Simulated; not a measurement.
# BaMnO3, a composed functional: a self-consistent calculation at fixed positions

Program: an electronic-structure code (development build), plane waves with its own PAW datasets. The cell is a known structure type with other elements put in, at an estimated volume. It was generated, and needn't be a real material.

## Input

Lengths are in Å, energies in eV and positions fractional. Keys for the starting density, mixing and convergence are left out.

```yaml
crystal:
  lattice:
    - [3.9767591, 0.0, 0.0]
    - [0.011312, 3.97673913, 0.0]
    - [0.011312, 0.01128205, 3.97672915]
  atoms:
    - { symbol: Ba, position: [0.0, 0.0, 0.0] }
    - { symbol: Mn, position: [0.4845, 0.4845, 0.4845], spin: 4.5 }
    - { symbol: O, position: [0.5086, 0.5086, 0.0175] }
    - { symbol: O, position: [0.0175, 0.5086, 0.5086] }
    - { symbol: O, position: [0.5086, 0.0175, 0.5086] }
kpoints:
  mp_grid: { grid: [3, 3, 3], shift: [0, 0, 0] }
magnetization:
  spin_polarized: true
scf:
  occupations: { method: methfessel_paxton, width: 0.1359 }
hamiltonian:
  pseudopotentials: { kind: paw }
  xc: { preset: r2scan0, exx: 0.05 }
basis:
  ecutwfc: 500
```

## Result

The hybrid ran on the mesh above. Its free energy and density were then corrected to a 5×5×5 mesh, by adding the change that an r2SCAN run showed between the two meshes.

- Free energy: -11578.0506 eV per cell, -2315.6101 eV per atom (its zero depends on the PAW datasets)
- Valence electrons: 43
- k-points at the start of the run: 6
- Spin: collinear
- Total spin moment of the cell: about 3.0 μB

Electrons near each atom are the smooth valence density's integral over a sphere (radii in Å: Ba 1.40, Mn 1.40, O 0.95). The spheres may overlap, only waves up to 11 Å⁻¹ are summed, and the values aren't ionic charges. The spin moments are the program's own, from other spheres that don't overlap.

| Atom | Electrons | Spin moment, μB |
|---|---|---|
| Ba 1 | 7.43 | 0.01 |
| Mn 2 | 15.18 | 2.56 |
| O 3 | 5.70 | 0.02 |
| O 4 | 5.70 | 0.02 |
| O 5 | 5.70 | 0.02 |

Long-wave Fourier components of the smooth valence density, as the integral over the cell of the density times exp(-iG·r), in electrons:

| h k l | d, Å | Re | Im |
|---|---|---|---|
| 0 0 1 | 3.977 | -11.5 | -1.17 |
| 0 1 0 | 3.977 | -11.5 | -1.17 |
| 1 0 0 | 3.977 | -11.5 | -1.17 |
| 0 1 1 | 2.816 | 8.34 | 2.90 |
| 1 0 1 | 2.816 | 8.34 | 2.90 |
| 1 1 0 | 2.816 | 8.34 | 2.90 |
| 0 1 -1 | 2.808 | 8.40 | 0.00 |
| 1 0 -1 | 2.808 | 8.40 | 0.00 |
| 1 -1 0 | 2.808 | 8.40 | 0.00 |
| 1 1 1 | 2.303 | 4.23 | -4.88 |
| 1 1 -1 | 2.294 | 4.11 | -1.64 |
| 1 -1 1 | 2.294 | 4.11 | -1.64 |
| 1 -1 -1 | 2.294 | 4.11 | 1.64 |
| 0 0 2 | 1.988 | 17.0 | 0.11 |

This state isn't known to be the ground state. The atoms' spin moments are those before the correction to the finer mesh.
